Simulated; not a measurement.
# Sb2BaPt2, LDA with spin-orbit coupling: a self-consistent calculation at fixed positions

Program: an electronic-structure code (development build), plane waves with its own PAW datasets. The cell is a known structure type with other elements put in, then strained and with its atoms displaced. It was generated, and needn't be a real material.

## Input

Lengths are in Å, energies in eV and positions fractional. Keys for the starting density, mixing and convergence are left out.

```yaml
crystal:
  lattice:
    - [0.025284, 4.659576, 0.020219]
    - [4.546828, 0.025284, 0.001066]
    - [2.284342, 2.309932, -7.47702]
  atoms:
    - { symbol: Sb, position: [0.358167, 0.339099, 0.248473] }
    - { symbol: Sb, position: [0.648973, 0.583238, 0.736956] }
    - { symbol: Ba, position: [0.95062, 0.003416, 0.024267] }
    - { symbol: Pt, position: [0.762624, 0.230191, 0.490158] }
    - { symbol: Pt, position: [0.260354, 0.779949, 0.487849] }
kpoints:
  mp_grid: { grid: [4, 4, 3], shift: [0.5, 0.5, 0.5] }
magnetization:
  noncollinear: true
  spin_orbit: true
scf:
  occupations: { method: fermi_dirac }
hamiltonian:
  pseudopotentials: { kind: paw_fr }
  xc: lda
basis:
  ecutwfc: 420
```

## Result

- Free energy: -43017.3814 eV per cell, -8603.4763 eV per atom (its zero depends on the PAW datasets)
- Energy extrapolated to zero smearing: -43017.2982 eV per cell
- Valence electrons: 76
- k-points at the start of the run: 24
- Spin: spinor wavefunctions, with every site's spin moment under 0.01 μB

Electrons near each atom are the smooth valence density's integral over a sphere (radii in Å: Sb 1.40, Ba 1.40, Pt 1.40). The spheres may overlap, only waves up to 11 Å⁻¹ are summed, and the values aren't ionic charges.

| Atom | Electrons |
|---|---|
| Sb 1 | 13.06 |
| Sb 2 | 12.98 |
| Ba 3 | 7.31 |
| Pt 4 | 16.65 |
| Pt 5 | 16.67 |

Long-wave Fourier components of the smooth valence density, as its integral over the cell times exp(-iG·r), in electrons:

| h k l | d, Å | Re | Im |
|---|---|---|---|
| 0 0 1 | 7.487 | -26.0 | -3.57 |
| 1 0 0 | 4.460 | -8.34 | 2.07 |
| 1 0 1 | 4.438 | -12.4 | 0.52 |
| 0 1 0 | 4.351 | -5.86 | -4.22 |
| 0 1 1 | 4.350 | -13.1 | -5.45 |
| 0 0 2 | 3.744 | 9.25 | 0.18 |
| 1 0 -1 | 3.421 | 19.5 | 0.80 |
| 1 0 2 | 3.391 | 17.5 | 0.96 |
| 0 1 -1 | 3.362 | 13.7 | 3.62 |
| 0 1 2 | 3.361 | 21.1 | 3.88 |
| 1 1 1 | 3.272 | -0.96 | 6.36 |
| 1 -1 0 | 3.236 | -1.22 | -2.75 |
| 1 1 0 | 3.005 | 22.7 | -1.71 |
| 1 1 2 | 2.991 | 25.4 | 0.87 |

This state isn't known to be the ground state.
